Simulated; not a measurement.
# CNH3, HSE06: a self-consistent calculation at fixed positions

Program: an electronic-structure code (development build), plane waves with its own PAW datasets. The system is an isolated atom, molecule or cluster in a periodic box.

## Input

Lengths are in Å, energies in eV and positions fractional. Keys for the starting density, mixing and convergence are left out.

```yaml
crystal:
  lattice:
    - [11.014403, 0.0, 0.0]
    - [0.0, 10.326832, 0.0]
    - [0.0, 0.0, 10.799496]
  atoms:
    - { symbol: C, position: [0.545860704, 0.51061651, 0.49551276] }
    - { symbol: "N", position: [0.453456781, 0.432860639, 0.507996908] }
    - { symbol: H, position: [0.57235382, 0.568986062, 0.574246182] }
    - { symbol: H, position: [0.595891975, 0.5170214, 0.412149645] }
    - { symbol: H, position: [0.404108025, 0.431013938, 0.587850355] }
kpoints:
  mp_grid: { grid: [1, 1, 1], shift: [0, 0, 0] }
magnetization:
  spin_polarized: false
scf:
  occupations: { method: cold, width: 0.1835 }
hamiltonian:
  pseudopotentials: { kind: paw }
  xc: hse06
basis:
  ecutwfc: 420
```

## Result

- Free energy: -681.9408 eV per cell, -136.3882 eV per atom (its zero depends on the PAW datasets)
- Valence electrons: 12
- k-points at the start of the run: 1
- Spin: not polarised

Electrons near each atom are the smooth valence density's integral over a sphere (radii in Å: C 1.06, N 1.02, H 0.66). The spheres may overlap, only waves up to 11 Å⁻¹ are summed, and the values aren't ionic charges.

| Atom | Electrons |
|---|---|
| C 1 | 4.70 |
| N 2 | 5.32 |
| H 3 | 0.89 |
| H 4 | 0.92 |
| H 5 | 0.96 |

Long-wave Fourier components of the smooth valence density, as its integral over the cell times exp(-iG·r), in electrons:

| h k l | d, Å | Re | Im |
|---|---|---|---|
| 1 0 0 | 11.014 | -10.8 | 0.02 |
| 0 0 1 | 10.800 | -11.2 | 0.45 |
| 0 1 0 | 10.327 | -10.9 | -1.75 |
| 1 0 1 | 7.711 | 10.5 | -0.38 |
| 1 0 -1 | 7.711 | 9.76 | 0.44 |
| 1 1 0 | 7.534 | 8.70 | 1.46 |
| 1 -1 0 | 7.534 | 10.8 | -1.76 |
| 0 1 1 | 7.464 | 10.3 | 1.33 |
| 0 1 -1 | 7.464 | 10.0 | 2.05 |
| 1 1 1 | 6.179 | -8.61 | -1.26 |
| 1 1 -1 | 6.179 | -7.74 | -1.65 |
| 1 -1 1 | 6.179 | -10.4 | 2.12 |
| 1 -1 -1 | 6.179 | -9.89 | 1.18 |
| 2 0 0 | 5.507 | 7.75 | 0.04 |

This state isn't known to be the ground state.
